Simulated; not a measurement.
# Mg4Pd4Ge4, r2SCAN: a self-consistent calculation at fixed positions

Program: an electronic-structure code (development build), plane waves with its own PAW datasets. The cell is a known structure type with other elements put in, then strained and with its atoms displaced. It was generated, and needn't be a real material.

## Input

Lengths are in Å, energies in eV and positions fractional. Keys for the starting density, mixing and convergence are left out.

```yaml
crystal:
  lattice:
    - [6.692557, 0.209824, -0.01967]
    - [0.131958, 4.177518, -0.021487]
    - [-0.021093, -0.036638, 7.241907]
  atoms:
    - { symbol: Mg, position: [0.995164, 0.250744, 0.682993] }
    - { symbol: Mg, position: [0.495459, 0.755022, 0.18866] }
    - { symbol: Mg, position: [0.497388, 0.250572, 0.811279] }
    - { symbol: Mg, position: [0.989888, 0.74893, 0.308581] }
    - { symbol: Pd, position: [0.349451, 0.248788, 0.447672] }
    - { symbol: Pd, position: [0.147483, 0.748374, 0.948122] }
    - { symbol: Pd, position: [0.848221, 0.253403, 0.054021] }
    - { symbol: Pd, position: [0.659773, 0.741274, 0.550706] }
    - { symbol: Ge, position: [0.212454, 0.248179, 0.116013] }
    - { symbol: Ge, position: [0.288372, 0.747435, 0.621186] }
    - { symbol: Ge, position: [0.710108, 0.258696, 0.378065] }
    - { symbol: Ge, position: [0.786375, 0.739924, 0.881278] }
kpoints:
  mp_grid: { grid: [3, 4, 3], shift: [0.0, 0.0, 0.0] }
magnetization:
  spin_polarized: false
scf:
  occupations: { method: fermi_dirac }
  lower_state_search: "off"
hamiltonian:
  pseudopotentials: { kind: paw }
  xc: r2scan
basis:
  ecutwfc: 500
```

## Result

- Free energy: -52866.0447 eV per cell, -4405.5037 eV per atom (its zero depends on the PAW datasets)
- Energy extrapolated to zero smearing: -52865.9621 eV per cell
- Valence electrons: 168
- k-points at the start of the run: 19
- Spin: not polarised

Electrons near each atom are the smooth valence density's integral over a sphere (radii in Å: Mg 1.40, Pd 1.40, Ge 1.40). The spheres may overlap, only waves up to 11 Å⁻¹ are summed, and the values aren't ionic charges.

| Atom | Electrons |
|---|---|
| Mg 1 | 8.88 |
| Mg 2 | 8.90 |
| Mg 3 | 8.89 |
| Mg 4 | 8.90 |
| Pd 5 | 17.57 |
| Pd 6 | 17.60 |
| Pd 7 | 17.60 |
| Pd 8 | 17.59 |
| Ge 9 | 13.25 |
| Ge 10 | 13.20 |
| Ge 11 | 13.29 |
| Ge 12 | 13.26 |

Long-wave Fourier components of the smooth valence density, as its integral over the cell times exp(-iG·r), in electrons:

| h k l | d, Å | Re | Im |
|---|---|---|---|
| 0 0 1 | 7.242 | 0.21 | -0.44 |
| 1 0 0 | 6.683 | 0.58 | 1.23 |
| 1 0 -1 | 4.924 | 27.9 | -1.05 |
| 1 0 1 | 4.898 | 29.0 | -0.63 |
| 0 1 0 | 4.171 | -2.38 | -0.03 |
| 1 1 0 | 3.643 | -0.90 | -1.06 |
| 0 1 -1 | 3.630 | 18.5 | 0.94 |
| 0 0 2 | 3.621 | 23.3 | -0.60 |
| 0 1 1 | 3.599 | -17.4 | -0.47 |
| 1 -1 0 | 3.443 | 0.57 | -2.89 |
| 2 0 0 | 3.341 | -24.1 | 2.11 |
| 1 1 -1 | 3.269 | 9.31 | -0.02 |
| 1 1 1 | 3.239 | 8.75 | 0.41 |
| 1 0 -2 | 3.191 | 15.5 | 0.92 |

This state isn't known to be the ground state.
